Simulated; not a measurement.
# Ba2Te4, a composed functional: a self-consistent calculation at fixed positions

Program: an electronic-structure code (development build), plane waves with its own PAW datasets. The cell is a known structure type with other elements put in, at an estimated volume. It was generated, and needn't be a real material.

## Input

Lengths are in Å, energies in eV and positions fractional. Keys for the starting density, mixing and convergence are left out.

```yaml
crystal:
  lattice:
    - [5.416865, 0.0, 0.0]
    - [0.0, 4.558789, 0.0]
    - [-1.976766, 0.0, 9.668599]
  atoms:
    - { symbol: Ba, position: [0.41978, 0.25, 0.2847] }
    - { symbol: Ba, position: [0.58022, 0.75, 0.7153] }
    - { symbol: Te, position: [0.82881, 0.25, 0.02234] }
    - { symbol: Te, position: [0.17119, 0.75, 0.97766] }
    - { symbol: Te, position: [0.0391, 0.25, 0.6047] }
    - { symbol: Te, position: [0.9609, 0.75, 0.3953] }
kpoints:
  mp_grid: { grid: [4, 4, 2], shift: [0.5, 0.5, 0.0] }
magnetization:
  spin_polarized: false
scf:
  occupations: { method: gaussian, width: 0.2461 }
  lower_state_search: "off"
hamiltonian:
  pseudopotentials: { kind: paw }
  xc:
    exchange: { pbe: { weight: 1.0, kappa: 0.936, mu: 0.2485 } }
    correlation: { pbe: { weight: 1.0, beta: 0.0804 } }
basis:
  ecutwfc: 420
```

## Result

- Free energy: -39968.9125 eV per cell, -6661.4854 eV per atom (its zero depends on the PAW datasets)
- Energy extrapolated to zero smearing: -39968.8297 eV per cell
- Valence electrons: 84
- k-points at the start of the run: 8
- Spin: not polarised

Electrons near each atom are the smooth valence density's integral over a sphere (radii in Å: Ba 1.40, Te 1.40). The spheres may overlap, only waves up to 11 Å⁻¹ are summed, and the values aren't ionic charges.

| Atom | Electrons |
|---|---|
| Ba 1 | 7.32 |
| Ba 2 | 7.32 |
| Te 3 | 14.01 |
| Te 4 | 14.01 |
| Te 5 | 14.08 |
| Te 6 | 14.08 |

Long-wave Fourier components of the smooth valence density, as its integral over the cell times exp(-iG·r), in electrons:

| h k l | d, Å | Re | Im |
|---|---|---|---|
| 0 0 1 | 9.669 | 2.25 | 0.00 |
| 1 0 0 | 5.307 | 26.7 | 0.00 |
| 1 0 -1 | 5.104 | -6.48 | 0.00 |
| 0 0 2 | 4.834 | 19.5 | 0.00 |
| 1 0 1 | 4.303 | -3.88 | 0.00 |
| 0 1 1 | 4.123 | 0.75 | 0.00 |
| 0 1 -1 | 4.123 | -0.75 | 0.00 |
| 1 0 -2 | 3.994 | 22.0 | 0.00 |
| 1 1 0 | 3.458 | 9.29 | 0.00 |
| 1 -1 0 | 3.458 | -9.29 | 0.00 |
| 1 1 -1 | 3.400 | 4.93 | 0.00 |
| 1 -1 -1 | 3.400 | -4.93 | 0.00 |
| 0 1 2 | 3.317 | -22.0 | 0.00 |
| 0 1 -2 | 3.317 | 22.0 | 0.00 |

This state isn't known to be the ground state.
